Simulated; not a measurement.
# Hf2Ge12Fe12, r2SCAN +U: a self-consistent calculation at fixed positions

Program: an electronic-structure code (development build), plane waves with its own PAW datasets. The cell is disordered. It was generated, and needn't be a real material.

## Input

Lengths are in Å, energies in eV and positions fractional. Keys for the starting density, mixing and convergence are left out.

```yaml
crystal:
  lattice:
    - [8.410902, 0.112206, 0.100918]
    - [0.831, 6.107566, -0.395028]
    - [0.69896, -0.645764, 7.801955]
  atoms:
    - { symbol: Hf, position: [0.307655, 0.097383, 0.402722] }
    - { symbol: Hf, position: [0.665585, 0.152414, 0.390642] }
    - { symbol: Ge, position: [0.070797, 0.015509, 0.044646] }
    - { symbol: Ge, position: [0.329717, 0.834756, 0.784928] }
    - { symbol: Ge, position: [0.972817, 0.435731, 0.975333] }
    - { symbol: Ge, position: [0.882784, 0.7236, 0.227021] }
    - { symbol: Ge, position: [0.152456, 0.786105, 0.249506] }
    - { symbol: Ge, position: [0.514066, 0.781466, 0.511498] }
    - { symbol: Ge, position: [0.623119, 0.601796, 0.229576] }
    - { symbol: Ge, position: [0.122668, 0.134468, 0.772155] }
    - { symbol: Ge, position: [0.919852, 0.314599, 0.245339] }
    - { symbol: Ge, position: [0.248729, 0.438431, 0.971705] }
    - { symbol: Ge, position: [0.339988, 0.089025, 0.053487] }
    - { symbol: Ge, position: [0.889424, 0.799315, 0.918541] }
    - { symbol: Fe, position: [0.338832, 0.509313, 0.573232] }
    - { symbol: Fe, position: [0.990932, 0.003427, 0.520942] }
    - { symbol: Fe, position: [0.410094, 0.184825, 0.729923] }
    - { symbol: Fe, position: [0.804221, 0.719454, 0.535466] }
    - { symbol: Fe, position: [0.085546, 0.510861, 0.4293] }
    - { symbol: Fe, position: [0.619765, 0.927914, 0.077291] }
    - { symbol: Fe, position: [0.712455, 0.086659, 0.726375] }
    - { symbol: Fe, position: [0.917042, 0.396414, 0.67551] }
    - { symbol: Fe, position: [0.362719, 0.46521, 0.247245] }
    - { symbol: Fe, position: [0.733714, 0.267859, 0.026108] }
    - { symbol: Fe, position: [0.616648, 0.487732, 0.671141] }
    - { symbol: Fe, position: [0.482183, 0.618859, 0.972566] }
kpoints:
  mp_grid: { grid: [2, 3, 3], shift: [0.0, 0.0, 0.0] }
magnetization:
  spin_polarized: false
scf:
  occupations: { method: fermi_dirac, width: 0.0114 }
  lower_state_search: "off"
hamiltonian:
  pseudopotentials: { kind: paw }
  xc: r2scan
  hubbard:
    projectors: all-electron-ortho-atomic
    sites: [{ species: Fe, l: d, u_eff: 2.22 }]
basis:
  ecutwfc: 500
```

## Result

- Free energy: -136878.7955 eV per cell, -5264.5691 eV per atom (its zero depends on the PAW datasets)
- Energy extrapolated to zero smearing: -136878.7928 eV per cell
- Valence electrons: 412
- k-points at the start of the run: 10
- Spin: not polarised

Electrons near each atom are the smooth valence density's integral over a sphere (radii in Å: Hf 1.40, Ge 1.40, Fe 1.40). The spheres may overlap, only waves up to 11 Å⁻¹ are summed, and the values aren't ionic charges.

| Atom | Electrons |
|---|---|
| Hf 1 | 23.99 |
| Hf 2 | 23.84 |
| Ge 3 | 13.55 |
| Ge 4 | 13.36 |
| Ge 5 | 13.70 |
| Ge 6 | 13.48 |
| Ge 7 | 13.41 |
| Ge 8 | 13.41 |
| Ge 9 | 13.36 |
| Ge 10 | 13.47 |
| Ge 11 | 13.42 |
| Ge 12 | 13.40 |
| Ge 13 | 13.38 |
| Ge 14 | 13.18 |
| Fe 15 | 15.76 |
| Fe 16 | 15.61 |
| Fe 17 | 15.92 |
| Fe 18 | 15.86 |
| Fe 19 | 15.80 |
| Fe 20 | 15.82 |
| Fe 21 | 15.53 |
| Fe 22 | 15.69 |
| Fe 23 | 15.85 |
| Fe 24 | 15.72 |
| Fe 25 | 15.70 |
| Fe 26 | 15.73 |

Eigenvalues of the Hubbard occupation matrices (for one spin):

- Fe 15 3d: 0.36 0.58 0.77 0.85 0.91
- Fe 16 3d: 0.27 0.48 0.86 0.89 0.93
- Fe 17 3d: 0.55 0.60 0.74 0.81 0.83
- Fe 18 3d: 0.51 0.59 0.77 0.79 0.85
- Fe 19 3d: 0.42 0.51 0.79 0.85 0.91
- Fe 20 3d: 0.46 0.64 0.72 0.85 0.86
- Fe 21 3d: 0.27 0.49 0.86 0.88 0.93
- Fe 22 3d: 0.41 0.51 0.80 0.86 0.89
- Fe 23 3d: 0.45 0.54 0.78 0.84 0.89
- Fe 24 3d: 0.34 0.58 0.81 0.86 0.92
- Fe 25 3d: 0.36 0.46 0.84 0.87 0.90
- Fe 26 3d: 0.29 0.62 0.76 0.87 0.94

Long-wave Fourier components of the smooth valence density, as its integral over the cell times exp(-iG·r), in electrons:

| h k l | d, Å | Re | Im |
|---|---|---|---|
| 1 0 0 | 8.259 | -10.5 | 4.18 |
| 0 0 1 | 7.732 | -12.5 | -11.5 |
| 0 1 0 | 6.040 | 0.18 | -20.0 |
| 1 0 1 | 6.022 | 5.65 | -8.34 |
| 1 0 -1 | 5.330 | 6.80 | 3.61 |
| 1 1 0 | 5.303 | -8.48 | -3.75 |
| 0 1 -1 | 5.149 | -15.2 | -0.11 |
| 1 -1 0 | 4.537 | 7.04 | 0.79 |
| 1 1 -1 | 4.487 | -11.2 | -17.7 |
| 0 1 1 | 4.448 | 12.3 | 5.81 |
| 1 1 1 | 4.269 | 24.0 | -7.07 |
| 1 -1 1 | 4.261 | -6.21 | 14.7 |
| 2 0 0 | 4.130 | -8.81 | 21.4 |
| 0 0 2 | 3.866 | 21.7 | -6.90 |

This state isn't known to be the ground state.
